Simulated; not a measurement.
# SnMnRh2, PBE: a self-consistent calculation at fixed positions

Program: an electronic-structure code (development build), plane waves with its own PAW datasets. The cell is a known structure type with other elements put in, then strained and with its atoms displaced. It was generated, and needn't be a real material.

## Input

Lengths are in Å, energies in eV and positions fractional. Keys for the starting density, mixing and convergence are left out.

```yaml
crystal:
  lattice:
    - [0.024529, 3.148693, 3.11443]
    - [3.069591, 0.078312, 3.060647]
    - [3.097511, 3.12283, 0.050392]
  atoms:
    - { symbol: Sn, position: [0.493252, 0.517373, 0.483425] }
    - { symbol: Mn, position: [0.991522, 0.022579, 0.99678] }
    - { symbol: Rh, position: [0.25644, 0.247085, 0.23997] }
    - { symbol: Rh, position: [0.751277, 0.726037, 0.776378] }
kpoints:
  mp_grid: { grid: [5, 5, 5], shift: [0.5, 0.0, 0.5] }
magnetization:
  spin_polarized: false
scf:
  occupations: { method: fermi_dirac }
  lower_state_search: "off"
hamiltonian:
  pseudopotentials: { kind: paw }
  xc: pbe
basis:
  ecutwfc: 420
```

## Result

- Free energy: -22728.4140 eV per cell, -5682.1035 eV per atom (its zero depends on the PAW datasets)
- Energy extrapolated to zero smearing: -22728.2376 eV per cell
- Valence electrons: 63
- k-points at the start of the run: 63
- Spin: not polarised

Electrons near each atom are the smooth valence density's integral over a sphere (radii in Å: Sn 1.40, Mn 1.40, Rh 1.40). The spheres may overlap, only waves up to 11 Å⁻¹ are summed, and the values aren't ionic charges.

| Atom | Electrons |
|---|---|
| Sn 1 | 12.65 |
| Mn 2 | 14.61 |
| Rh 3 | 16.47 |
| Rh 4 | 16.49 |

Long-wave Fourier components of the smooth valence density, as its integral over the cell times exp(-iG·r), in electrons:

| h k l | d, Å | Re | Im |
|---|---|---|---|
| 1 1 1 | 3.611 | 1.31 | -1.14 |
| 1 0 0 | 3.573 | 1.73 | 0.22 |
| 0 0 1 | 3.533 | 4.97 | -0.88 |
| 0 1 0 | 3.491 | 0.52 | -0.74 |
| 1 0 1 | 3.095 | -2.99 | 3.70 |
| 0 1 1 | 3.071 | -3.05 | -2.07 |
| 1 1 0 | 3.061 | -2.95 | -2.83 |
| 2 1 1 | 2.214 | 29.6 | 0.11 |
| 1 1 2 | 2.199 | 29.1 | -0.21 |
| 1 0 -1 | 2.170 | 28.7 | 0.32 |
| 1 2 1 | 2.166 | 28.6 | -0.70 |
| 1 -1 0 | 2.162 | 28.4 | 0.81 |
| 0 1 -1 | 2.140 | 27.7 | -0.52 |
| 2 1 2 | 1.889 | 3.89 | -0.96 |

This state isn't known to be the ground state.
